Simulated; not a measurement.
# O6W2, HSE06: a self-consistent calculation at fixed positions

Program: an electronic-structure code (development build), plane waves with its own PAW datasets. The cell is strained, with displaced atoms. It was generated, and needn't be a real material.

## Input

Lengths are in Å, energies in eV and positions fractional. Keys for the starting density, mixing and convergence are left out.

```yaml
crystal:
  lattice:
    - [5.58612226, 0.01391676, -0.00192846]
    - [0.01391676, 5.57055544, -0.00403405]
    - [-0.0012994, -0.00271816, 3.75901862]
  atoms:
    - { symbol: O, position: [0.23331151, 0.25075607, 0.5140301] }
    - { symbol: O, position: [0.75489986, 0.73604868, 0.52264432] }
    - { symbol: W, position: [0.2570965, 0.26242111, 0.93353244] }
    - { symbol: W, position: [0.76641809, 0.7380577, 0.06910986] }
    - { symbol: O, position: [0.00311711, 0.00571225, 0.01287956] }
    - { symbol: O, position: [0.50003182, 0.00710581, 0.99060293] }
    - { symbol: O, position: [0.49990715, 0.50552335, 0.99590264] }
    - { symbol: O, position: [0.99768309, 0.51419065, 0.99678991] }
kpoints:
  mp_grid: { grid: [2, 2, 4], shift: [0, 0, 0] }
magnetization:
  spin_polarized: false
scf:
  occupations: { method: fermi_dirac }
hamiltonian:
  pseudopotentials: { kind: paw }
  xc: hse06
basis:
  ecutwfc: 420
```

## Result

The hybrid ran on the mesh above. Its free energy and density were then corrected to a 3×3×5 mesh, by adding the change that a PBE run showed between the two meshes.

- Free energy: -24174.4409 eV per cell, -3021.8051 eV per atom (its zero depends on the PAW datasets)
- Valence electrons: 64
- k-points at the start of the run: 12
- Spin: not polarised

Electrons near each atom are the smooth valence density's integral over a sphere (radii in Å: O 0.95, W 1.40). The spheres may overlap, only waves up to 11 Å⁻¹ are summed, and the values aren't ionic charges.

| Atom | Electrons |
|---|---|
| O 1 | 6.08 |
| O 2 | 5.93 |
| W 3 | 13.70 |
| W 4 | 13.40 |
| O 5 | 5.71 |
| O 6 | 5.69 |
| O 7 | 5.77 |
| O 8 | 5.84 |

Long-wave Fourier components of the smooth valence density, as its integral over the cell times exp(-iG·r), in electrons:

| h k l | d, Å | Re | Im |
|---|---|---|---|
| 1 0 0 | 5.586 | 1.35 | -0.02 |
| 0 1 0 | 5.571 | -2.04 | 0.25 |
| 1 1 0 | 3.954 | -27.8 | 0.71 |
| 1 -1 0 | 3.935 | 27.7 | -1.90 |
| 0 0 1 | 3.759 | 25.9 | 1.17 |
| 1 0 -1 | 3.120 | -6.12 | 0.91 |
| 0 1 -1 | 3.118 | -6.46 | 0.49 |
| 1 0 1 | 3.118 | 5.62 | -1.23 |
| 0 1 1 | 3.114 | 5.26 | -0.23 |
| 2 0 0 | 2.793 | -4.05 | 1.34 |
| 0 2 0 | 2.785 | -4.19 | -2.46 |
| 1 1 -1 | 2.727 | -2.84 | 3.10 |
| 1 1 1 | 2.722 | -3.22 | 0.22 |
| 1 -1 1 | 2.719 | 2.50 | -0.89 |

This state isn't known to be the ground state.
